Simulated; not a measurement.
# Na3SO4F, PBE: a self-consistent calculation at fixed positions

Program: an electronic-structure code (development build), plane waves with its own PAW datasets. The cell is strained, with displaced atoms. It was generated, and needn't be a real material.

## Input

Lengths are in Å, energies in eV and positions fractional. Keys for the starting density, mixing and convergence are left out.

```yaml
crystal:
  lattice:
    - [4.737807, 0.011524, -0.101621]
    - [-0.137303, 4.711517, -0.079694]
    - [-0.250713, -0.236012, 4.678138]
  atoms:
    - { symbol: Na, position: [0.501141, 0.501504, 0.004131] }
    - { symbol: Na, position: [0.998355, 0.503601, 0.496256] }
    - { symbol: Na, position: [0.49749, 0.003798, 0.494837] }
    - { symbol: S, position: [0.497975, 0.493964, 0.495567] }
    - { symbol: O, position: [0.317752, 0.312733, 0.319358] }
    - { symbol: O, position: [0.673216, 0.664719, 0.32205] }
    - { symbol: O, position: [0.320885, 0.674963, 0.671653] }
    - { symbol: O, position: [0.671365, 0.322287, 0.66592] }
    - { symbol: F, position: [0.004204, 0.990765, 0.99851] }
kpoints:
  mp_grid: { grid: [4, 4, 4], shift: [0.0, 0.5, 0.5] }
magnetization:
  spin_polarized: false
scf:
  occupations: { method: gaussian, width: 0.0123 }
  lower_state_search: "off"
hamiltonian:
  pseudopotentials: { kind: paw }
  xc: pbe
basis:
  ecutwfc: 420
```

## Result

- Free energy: -8433.9724 eV per cell, -937.1080 eV per atom (its zero depends on the PAW datasets)
- Energy extrapolated to zero smearing: -8433.9724 eV per cell
- Valence electrons: 64
- k-points at the start of the run: 32
- Spin: not polarised

Electrons near each atom are the smooth valence density's integral over a sphere (radii in Å: Na 1.40, S 1.32, O 0.95, F 0.96). The spheres may overlap, only waves up to 11 Å⁻¹ are summed, and the values aren't ionic charges.

| Atom | Electrons |
|---|---|
| Na 1 | 9.92 |
| Na 2 | 9.86 |
| Na 3 | 9.89 |
| S 4 | 11.58 |
| O 5 | 6.22 |
| O 6 | 6.13 |
| O 7 | 6.09 |
| O 8 | 6.19 |
| F 9 | 6.64 |

Long-wave Fourier components of the smooth valence density, as its integral over the cell times exp(-iG·r), in electrons:

| h k l | d, Å | Re | Im |
|---|---|---|---|
| 1 0 0 | 4.723 | -14.6 | -0.45 |
| 0 1 0 | 4.702 | -14.6 | -0.05 |
| 0 0 1 | 4.667 | -14.9 | -0.99 |
| 1 0 -1 | 3.455 | 5.86 | -0.53 |
| 0 1 -1 | 3.430 | 6.21 | 0.35 |
| 1 -1 0 | 3.386 | 5.70 | -1.56 |
| 1 1 0 | 3.281 | 5.44 | 0.10 |
| 0 1 1 | 3.205 | 5.09 | 1.11 |
| 1 0 1 | 3.199 | 5.45 | 0.26 |
| 1 1 -1 | 2.821 | 21.5 | -12.6 |
| 1 -1 -1 | 2.749 | 21.8 | 12.4 |
| 1 -1 1 | 2.732 | 21.0 | -11.6 |
| 1 1 1 | 2.565 | 19.5 | 11.6 |
| 2 0 0 | 2.362 | 15.0 | -0.43 |

This state isn't known to be the ground state.
